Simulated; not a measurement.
# Li4Cu2O4, PBEsol: a self-consistent calculation at fixed positions

Program: an electronic-structure code (development build), plane waves with its own PAW datasets. The cell is a slab in vacuum. It was generated, and needn't be a real material.

## Input

Lengths are in Å, energies in eV and positions fractional. Keys for the starting density, mixing and convergence are left out.

```yaml
crystal:
  lattice:
    - [3.599499, 0.0, 0.0]
    - [-1.909626, -6.451257, 0.0]
    - [0.0, 0.0, 19.9161938]
  atoms:
    - { symbol: Li, position: [0.116174, 0.245986, 0.46842018] }
    - { symbol: Li, position: [0.965991, 0.918891, 0.57321163] }
    - { symbol: Li, position: [0.779691, 0.496471, 0.42678838] }
    - { symbol: Li, position: [0.590711, 0.16298, 0.53701706] }
    - { symbol: Cu, position: [0.442338, 0.854763, 0.45990265] }
    - { symbol: Cu, position: [0.260514, 0.52161, 0.56246252] }
    - { symbol: O, position: [0.571183, 0.173118, 0.45611345] }
    - { symbol: O, position: [0.40934, 0.856759, 0.55535293] }
    - { symbol: O, position: [0.263417, 0.543636, 0.4525917] }
    - { symbol: O, position: [0.102591, 0.255144, 0.5565124] }
kpoints:
  mp_grid: { grid: [5, 3, 1], shift: [0.0, 0.0, 0.0] }
magnetization:
  spin_polarized: false
scf:
  occupations: { method: fermi_dirac }
hamiltonian:
  pseudopotentials: { kind: paw }
  xc: pbesol
efield:
  axis: 3
  dipole_correction: true
  amplitude: -0.098
basis:
  ecutwfc: 420
```

## Result

- Free energy: -16232.6116 eV per cell, -1623.2612 eV per atom (its zero depends on the PAW datasets)
- Energy extrapolated to zero smearing: -16232.4783 eV per cell
- Valence electrons: 74
- k-points at the start of the run: 8
- Spin: not polarised

Electrons near each atom are the smooth valence density's integral over a sphere (radii in Å: Li 1.40, Cu 1.40, O 0.95). The spheres may overlap, only waves up to 11 Å⁻¹ are summed, and the values aren't ionic charges.

| Atom | Electrons |
|---|---|
| Li 1 | 4.62 |
| Li 2 | 3.48 |
| Li 3 | 3.51 |
| Li 4 | 5.00 |
| Cu 5 | 18.63 |
| Cu 6 | 18.85 |
| O 7 | 5.62 |
| O 8 | 5.60 |
| O 9 | 5.57 |
| O 10 | 5.70 |

Long-wave Fourier components of the smooth valence density, as its integral over the cell times exp(-iG·r), in electrons:

| h k l | d, Å | Re | Im |
|---|---|---|---|
| 0 0 1 | 19.916 | -69.4 | 3.36 |
| 0 0 2 | 9.958 | 56.7 | -5.54 |
| 0 0 3 | 6.639 | -38.2 | 5.71 |
| 0 1 0 | 6.451 | -5.05 | 7.79 |
| 0 1 1 | 6.137 | 5.64 | -12.4 |
| 0 1 -1 | 6.137 | 2.59 | -2.38 |
| 0 1 2 | 5.414 | -4.56 | 15.5 |
| 0 1 -2 | 5.414 | 1.48 | -3.11 |
| 0 0 4 | 4.979 | 17.3 | -3.62 |
| 0 1 3 | 4.627 | 2.40 | -16.7 |
| 0 1 -3 | 4.627 | -6.46 | 7.94 |
| 0 0 5 | 3.983 | 2.51 | -0.40 |
| 0 1 4 | 3.942 | 0.05 | 16.1 |
| 0 1 -4 | 3.942 | 11.5 | -11.5 |

This state isn't known to be the ground state.
